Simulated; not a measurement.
# Pr4Pd4Sn4, PBE: a self-consistent calculation at fixed positions

Program: an electronic-structure code (development build), plane waves with its own PAW datasets. The cell is disordered. It was generated, and needn't be a real material.

## Input

Lengths are in Å, energies in eV and positions fractional. Keys for the starting density, mixing and convergence are left out.

```yaml
crystal:
  lattice:
    - [7.047577, 0.804519, 1.092185]
    - [-1.146994, 6.121679, -0.289048]
    - [-1.265462, -0.031568, 6.755051]
  atoms:
    - { symbol: Pr, position: [0.5824, 0.693089, 0.98079] }
    - { symbol: Pr, position: [0.090249, 0.609573, 0.19743] }
    - { symbol: Pr, position: [0.612519, 0.117129, 0.632497] }
    - { symbol: Pr, position: [0.993564, 0.104148, 0.352534] }
    - { symbol: Pd, position: [0.324651, 0.282696, 0.902915] }
    - { symbol: Pd, position: [0.262049, 0.821906, 0.709102] }
    - { symbol: Pd, position: [0.709222, 0.664169, 0.506999] }
    - { symbol: Pd, position: [0.906021, 0.470368, 0.806106] }
    - { symbol: Sn, position: [0.448945, 0.404092, 0.315414] }
    - { symbol: Sn, position: [0.665726, 0.189792, 0.072162] }
    - { symbol: Sn, position: [0.992508, 0.060386, 0.837433] }
    - { symbol: Sn, position: [0.387016, 0.980427, 0.26066] }
kpoints:
  mp_grid: { grid: [3, 3, 3], shift: [0.0, 0.0, 0.0] }
magnetization:
  spin_polarized: false
scf:
  occupations: { method: fermi_dirac }
  lower_state_search: "off"
hamiltonian:
  pseudopotentials: { kind: paw }
  xc: pbe
basis:
  ecutwfc: 420
```

## Result

- Free energy: -79726.5839 eV per cell, -6643.8820 eV per atom (its zero depends on the PAW datasets)
- Energy extrapolated to zero smearing: -79725.6587 eV per cell
- Valence electrons: 180
- k-points at the start of the run: 14
- Spin: not polarised

Electrons near each atom are the smooth valence density's integral over a sphere (radii in Å: Pr 1.40, Pd 1.40, Sn 1.40). The spheres may overlap, only waves up to 11 Å⁻¹ are summed, and the values aren't ionic charges.

| Atom | Electrons |
|---|---|
| Pr 1 | 10.46 |
| Pr 2 | 10.45 |
| Pr 3 | 10.53 |
| Pr 4 | 10.49 |
| Pd 5 | 17.21 |
| Pd 6 | 17.10 |
| Pd 7 | 17.13 |
| Pd 8 | 17.19 |
| Sn 9 | 12.52 |
| Sn 10 | 12.54 |
| Sn 11 | 12.33 |
| Sn 12 | 12.52 |

Long-wave Fourier components of the smooth valence density, as its integral over the cell times exp(-iG·r), in electrons:

| h k l | d, Å | Re | Im |
|---|---|---|---|
| 1 0 0 | 7.151 | -12.1 | 0.27 |
| 0 0 1 | 6.868 | 10.8 | 13.5 |
| 0 1 0 | 6.215 | 1.58 | -8.37 |
| 1 0 -1 | 5.038 | 4.49 | -25.7 |
| 1 -1 0 | 4.884 | -2.43 | -15.7 |
| 1 0 1 | 4.874 | 0.10 | 6.55 |
| 0 1 -1 | 4.652 | -0.18 | -20.8 |
| 0 1 1 | 4.566 | -6.95 | -20.8 |
| 1 1 0 | 4.519 | -1.64 | -10.2 |
| 1 -1 -1 | 3.995 | -8.73 | 11.7 |
| 1 -1 1 | 3.965 | -3.12 | -2.77 |
| 1 1 -1 | 3.837 | -18.0 | 11.9 |
| 1 1 1 | 3.717 | 13.5 | 8.87 |
| 2 0 0 | 3.576 | 0.65 | 7.43 |

This state isn't known to be the ground state.
